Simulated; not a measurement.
# Ag3SISe, PBE: a self-consistent calculation at fixed positions

Program: an electronic-structure code (development build), plane waves with its own PAW datasets. The cell is a crystal's, with a point defect. It was generated, and needn't be a real material.

## Input

Lengths are in Å, energies in eV and positions fractional. Keys for the starting density, mixing and convergence are left out.

```yaml
crystal:
  lattice:
    - [5.315981, 0.067979, -0.005647]
    - [0.067979, 5.248891, -0.020856]
    - [-0.005647, -0.020856, 5.318938]
  atoms:
    - { symbol: Ag, position: [0.503473, 0.889094, 0.047674] }
    - { symbol: Ag, position: [0.03532, 0.50112, 0.923295] }
    - { symbol: Ag, position: [0.895893, 0.029645, 0.558132] }
    - { symbol: S, position: [0.039513, 0.992911, 0.046321] }
    - { symbol: I, position: [0.504821, 0.475551, 0.482945] }
    - { symbol: Se, position: [0.374005, 0.984819, 0.558418] }
kpoints:
  mp_grid: { grid: [4, 4, 4], shift: [0.5, 0.0, 0.0] }
magnetization:
  spin_polarized: false
scf:
  occupations: { method: gaussian, width: 0.2943 }
  lower_state_search: "off"
hamiltonian:
  pseudopotentials: { kind: paw }
  xc: pbe
basis:
  ecutwfc: 420
```

## Result

- Free energy: -36654.3809 eV per cell, -6109.0635 eV per atom (its zero depends on the PAW datasets)
- Energy extrapolated to zero smearing: -36654.3412 eV per cell
- Valence electrons: 96
- k-points at the start of the run: 32
- Spin: not polarised

Electrons near each atom are the smooth valence density's integral over a sphere (radii in Å: Ag 1.40, S 1.32, I 1.40, Se 1.40). The spheres may overlap, only waves up to 11 Å⁻¹ are summed, and the values aren't ionic charges.

| Atom | Electrons |
|---|---|
| Ag 1 | 17.94 |
| Ag 2 | 17.83 |
| Ag 3 | 17.97 |
| S 4 | 5.19 |
| I 5 | 15.06 |
| Se 6 | 15.04 |

Long-wave Fourier components of the smooth valence density, as its integral over the cell times exp(-iG·r), in electrons:

| h k l | d, Å | Re | Im |
|---|---|---|---|
| 0 0 1 | 5.319 | -7.58 | 10.8 |
| 1 0 0 | 5.315 | -6.69 | -3.87 |
| 0 1 0 | 5.247 | 16.9 | 6.98 |
| 1 1 0 | 3.783 | -4.91 | -8.03 |
| 1 0 -1 | 3.763 | 9.83 | -15.8 |
| 1 0 1 | 3.756 | 12.5 | 8.29 |
| 0 1 -1 | 3.750 | -14.8 | 12.6 |
| 0 1 1 | 3.721 | -8.71 | 12.0 |
| 1 -1 0 | 3.687 | -9.66 | 12.2 |
| 1 1 -1 | 3.093 | -29.9 | -1.20 |
| 1 1 1 | 3.072 | -35.2 | -7.38 |
| 1 -1 1 | 3.036 | -27.9 | 4.49 |
| 1 -1 -1 | 3.024 | -27.7 | 13.9 |
| 0 0 2 | 2.659 | 42.4 | -10.5 |

This state isn't known to be the ground state.
